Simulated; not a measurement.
# N4Bi4Ca12, a composed functional: a self-consistent calculation at fixed positions

Program: an electronic-structure code (development build), plane waves with its own PAW datasets. The cell is disordered. It was generated, and needn't be a real material.

## Input

Lengths are in Å, energies in eV and positions fractional. Keys for the starting density, mixing and convergence are left out.

```yaml
crystal:
  lattice:
    - [8.791636, -0.156557, 0.384788]
    - [-1.392845, 7.436718, 0.287473]
    - [-0.766525, -0.184932, 7.624478]
  atoms:
    - { symbol: "N", position: [0.457976, 0.922454, 0.056317] }
    - { symbol: "N", position: [0.952279, 0.862227, 0.273069] }
    - { symbol: "N", position: [0.718467, 0.687157, 0.741036] }
    - { symbol: "N", position: [0.399264, 0.998922, 0.558576] }
    - { symbol: Bi, position: [0.841536, 0.282892, 0.227176] }
    - { symbol: Bi, position: [0.982231, 0.357339, 0.766521] }
    - { symbol: Bi, position: [0.121515, 0.406757, 0.436001] }
    - { symbol: Bi, position: [0.307991, 0.243583, 0.685729] }
    - { symbol: Ca, position: [0.670776, 0.916207, 0.382506] }
    - { symbol: Ca, position: [0.770334, 0.974117, 0.971486] }
    - { symbol: Ca, position: [0.19049, 0.005994, 0.995625] }
    - { symbol: Ca, position: [0.942274, 0.637081, 0.026084] }
    - { symbol: Ca, position: [0.224962, 0.427481, 0.064589] }
    - { symbol: Ca, position: [0.385821, 0.720263, 0.782619] }
    - { symbol: Ca, position: [0.449274, 0.198363, 0.278375] }
    - { symbol: Ca, position: [0.64611, 0.229091, 0.646284] }
    - { symbol: Ca, position: [0.978534, 0.980576, 0.637943] }
    - { symbol: Ca, position: [0.586713, 0.590525, 0.11416] }
    - { symbol: Ca, position: [0.847592, 0.589317, 0.477042] }
    - { symbol: Ca, position: [0.303394, 0.770822, 0.315691] }
kpoints:
  mp_grid: { grid: [2, 3, 3], shift: [0.5, 0.0, 0.0] }
magnetization:
  spin_polarized: false
scf:
  occupations: { method: fermi_dirac }
  lower_state_search: "off"
hamiltonian:
  pseudopotentials: { kind: paw }
  xc:
    exchange: { pbe: { weight: 1.0, kappa: 0.655, mu: 0.1457 } }
    correlation: lyp
basis:
  ecutwfc: 420
```

## Result

- Free energy: -72067.1752 eV per cell, -3603.3588 eV per atom (its zero depends on the PAW datasets)
- Energy extrapolated to zero smearing: -72066.9930 eV per cell
- Valence electrons: 200
- k-points at the start of the run: 9
- Spin: not polarised

Electrons near each atom are the smooth valence density's integral over a sphere (radii in Å: N 1.02, Bi 1.40, Ca 1.40). The spheres may overlap, only waves up to 11 Å⁻¹ are summed, and the values aren't ionic charges.

| Atom | Electrons |
|---|---|
| N 1 | 4.52 |
| N 2 | 4.46 |
| N 3 | 4.42 |
| N 4 | 4.58 |
| Bi 5 | 13.09 |
| Bi 6 | 13.13 |
| Bi 7 | 13.13 |
| Bi 8 | 13.01 |
| Ca 9 | 8.53 |
| Ca 10 | 8.51 |
| Ca 11 | 8.58 |
| Ca 12 | 8.59 |
| Ca 13 | 8.66 |
| Ca 14 | 8.41 |
| Ca 15 | 8.54 |
| Ca 16 | 8.54 |
| Ca 17 | 8.52 |
| Ca 18 | 8.51 |
| Ca 19 | 8.61 |
| Ca 20 | 8.54 |

Long-wave Fourier components of the smooth valence density, as its integral over the cell times exp(-iG·r), in electrons:

| h k l | d, Å | Re | Im |
|---|---|---|---|
| 1 0 0 | 8.613 | 13.8 | -1.20 |
| 0 0 1 | 7.651 | -3.78 | -3.36 |
| 0 1 0 | 7.417 | -2.53 | -14.6 |
| 1 -1 0 | 6.268 | -9.60 | 12.9 |
| 1 0 -1 | 5.870 | -8.72 | -4.52 |
| 1 0 1 | 5.582 | 6.89 | 3.97 |
| 0 1 1 | 5.385 | 9.98 | 16.0 |
| 0 1 -1 | 5.269 | -8.43 | 10.2 |
| 1 1 0 | 5.139 | -27.7 | -6.65 |
| 1 -1 -1 | 4.986 | 6.65 | -10.0 |
| 1 -1 1 | 4.723 | 5.57 | 15.4 |
| 2 0 0 | 4.307 | -7.27 | 20.6 |
| 1 1 -1 | 4.296 | 4.78 | -1.27 |
| 1 1 1 | 4.237 | 18.4 | -11.6 |

This state isn't known to be the ground state.
